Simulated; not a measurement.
# Zn13Fe, PBE: a self-consistent calculation at fixed positions

Program: an electronic-structure code (development build), plane waves with its own PAW datasets. The cell is a crystal's, with a point defect. It was generated, and needn't be a real material.

## Input

Lengths are in Å, energies in eV and positions fractional. Keys for the starting density, mixing and convergence are left out.

```yaml
crystal:
  lattice:
    - [3.640122, 3.619853, 4.144848]
    - [3.822383, -3.833621, 4.182069]
    - [3.13243, -0.053764, -4.14874]
  atoms:
    - { symbol: Zn, position: [0.997734, 0.999157, 0.999004] }
    - { symbol: Zn, position: [0.00129, 0.998323, 0.502141] }
    - { symbol: Zn, position: [0.609584, 0.613768, 0.930131] }
    - { symbol: Zn, position: [0.390583, 0.387063, 0.07784] }
    - { symbol: Zn, position: [0.233508, 0.218389, 0.367557] }
    - { symbol: Zn, position: [0.774895, 0.775427, 0.632197] }
    - { symbol: Fe, position: [0.375973, 0.785223, 0.314536] }
    - { symbol: Zn, position: [0.21949, 0.631881, 0.670919] }
    - { symbol: Zn, position: [0.618796, 0.221996, 0.670334] }
    - { symbol: Zn, position: [0.77115, 0.373564, 0.322045] }
    - { symbol: Zn, position: [0.357612, 0.991935, 0.793579] }
    - { symbol: Zn, position: [0.008735, 0.626806, 0.191712] }
    - { symbol: Zn, position: [0.655784, 0.007139, 0.192439] }
    - { symbol: Zn, position: [0.994377, 0.350512, 0.795026] }
kpoints:
  mp_grid: { grid: [3, 3, 4], shift: [0.0, 0.5, 0.5] }
magnetization:
  spin_polarized: false
scf:
  occupations: { method: fermi_dirac }
  lower_state_search: "off"
hamiltonian:
  pseudopotentials: { kind: paw }
  xc: pbe
basis:
  ecutwfc: 420
```

## Result

- Free energy: -47626.4028 eV per cell, -3401.8859 eV per atom (its zero depends on the PAW datasets)
- Energy extrapolated to zero smearing: -47626.2934 eV per cell
- Valence electrons: 172
- k-points at the start of the run: 18
- Spin: not polarised

Electrons near each atom are the smooth valence density's integral over a sphere (radii in Å: Zn 1.40, Fe 1.40). The spheres may overlap, only waves up to 11 Å⁻¹ are summed, and the values aren't ionic charges.

| Atom | Electrons |
|---|---|
| Zn 1 | 11.32 |
| Zn 2 | 11.61 |
| Zn 3 | 11.34 |
| Zn 4 | 11.34 |
| Zn 5 | 11.20 |
| Zn 6 | 11.20 |
| Fe 7 | 15.37 |
| Zn 8 | 11.25 |
| Zn 9 | 11.21 |
| Zn 10 | 11.26 |
| Zn 11 | 11.33 |
| Zn 12 | 11.25 |
| Zn 13 | 11.35 |
| Zn 14 | 11.31 |

Long-wave Fourier components of the smooth valence density, as its integral over the cell times exp(-iG·r), in electrons:

| h k l | d, Å | Re | Im |
|---|---|---|---|
| 0 1 0 | 6.290 | 7.03 | 3.29 |
| 1 0 0 | 6.038 | 1.63 | -2.53 |
| 1 1 0 | 5.482 | 6.11 | -3.12 |
| 0 0 1 | 5.100 | -2.36 | -3.79 |
| 1 0 -1 | 4.173 | -3.77 | -1.33 |
| 1 1 -1 | 4.155 | -5.26 | 3.21 |
| 0 1 -1 | 4.140 | -10.4 | -1.07 |
| 0 1 1 | 3.805 | -8.04 | -0.04 |
| 1 -1 0 | 3.724 | -2.03 | 1.16 |
| 1 0 1 | 3.668 | -9.44 | 5.01 |
| 1 1 1 | 3.420 | 0.44 | -0.78 |
| 1 2 0 | 3.340 | 7.83 | 0.69 |
| 2 1 0 | 3.225 | -1.92 | 1.63 |
| 0 2 0 | 3.145 | -1.58 | 1.44 |

This state isn't known to be the ground state.
